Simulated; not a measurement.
# Al4Cl6, r2SCAN: a self-consistent calculation at fixed positions

Program: an electronic-structure code (development build), plane waves with its own PAW datasets. The cell is a known structure type with other elements put in, then strained and with its atoms displaced. It was generated, and needn't be a real material.

## Input

Lengths are in Å, energies in eV and positions fractional. Keys for the starting density, mixing and convergence are left out.

```yaml
crystal:
  lattice:
    - [6.628686, -0.13184, -0.07909]
    - [-3.428521, 5.686662, 0.167643]
    - [-3.423001, 2.071537, 6.011302]
  atoms:
    - { symbol: Al, position: [0.353237, 0.631043, 0.057974] }
    - { symbol: Al, position: [0.143576, 0.849003, 0.440178] }
    - { symbol: Al, position: [0.635115, 0.342268, 0.937427] }
    - { symbol: Al, position: [0.857725, 0.1489, 0.562185] }
    - { symbol: Cl, position: [0.556632, 0.749422, 0.753492] }
    - { symbol: Cl, position: [0.253189, 0.069053, 0.756044] }
    - { symbol: Cl, position: [0.934851, 0.439748, 0.745077] }
    - { symbol: Cl, position: [0.428253, 0.252669, 0.247669] }
    - { symbol: Cl, position: [0.753559, 0.944206, 0.244865] }
    - { symbol: Cl, position: [0.053318, 0.565143, 0.237974] }
kpoints:
  mp_grid: { grid: [4, 4, 3], shift: [0.5, 0.5, 0.5] }
magnetization:
  spin_polarized: false
scf:
  occupations: { method: gaussian, width: 0.1585 }
  lower_state_search: "off"
hamiltonian:
  pseudopotentials: { kind: paw }
  xc: r2scan
basis:
  ecutwfc: 500
```

## Result

- Free energy: -8667.8824 eV per cell, -866.7882 eV per atom (its zero depends on the PAW datasets)
- Energy extrapolated to zero smearing: -8667.8527 eV per cell
- Valence electrons: 54
- k-points at the start of the run: 24
- Spin: not polarised

Electrons near each atom are the smooth valence density's integral over a sphere (radii in Å: Al 1.40, Cl 1.28). The spheres may overlap, only waves up to 11 Å⁻¹ are summed, and the values aren't ionic charges.

| Atom | Electrons |
|---|---|
| Al 1 | 1.88 |
| Al 2 | 1.86 |
| Al 3 | 1.88 |
| Al 4 | 1.86 |
| Cl 5 | 6.27 |
| Cl 6 | 6.28 |
| Cl 7 | 6.25 |
| Cl 8 | 6.29 |
| Cl 9 | 6.25 |
| Cl 10 | 6.24 |

Long-wave Fourier components of the smooth valence density, as its integral over the cell times exp(-iG·r), in electrons:

| h k l | d, Å | Re | Im |
|---|---|---|---|
| 0 0 1 | 5.923 | 0.88 | 0.07 |
| 1 -1 -1 | 5.589 | 0.27 | 0.45 |
| 1 0 0 | 5.353 | 0.17 | -0.17 |
| 0 1 0 | 5.286 | -0.20 | -0.40 |
| 0 1 1 | 4.843 | -3.98 | 0.01 |
| 1 -1 0 | 4.768 | -3.80 | -0.19 |
| 1 0 -1 | 4.736 | -4.27 | 0.33 |
| 1 -1 -2 | 3.603 | -1.18 | -0.68 |
| 1 0 1 | 3.488 | -0.53 | -0.70 |
| 0 1 -1 | 3.411 | -0.41 | 0.25 |
| 1 -2 -1 | 3.314 | -8.97 | -0.75 |
| 2 -1 -1 | 3.312 | -9.07 | -0.71 |
| 1 1 0 | 3.204 | -8.99 | 0.07 |
| 0 1 2 | 3.065 | 0.07 | 0.93 |

This state isn't known to be the ground state.
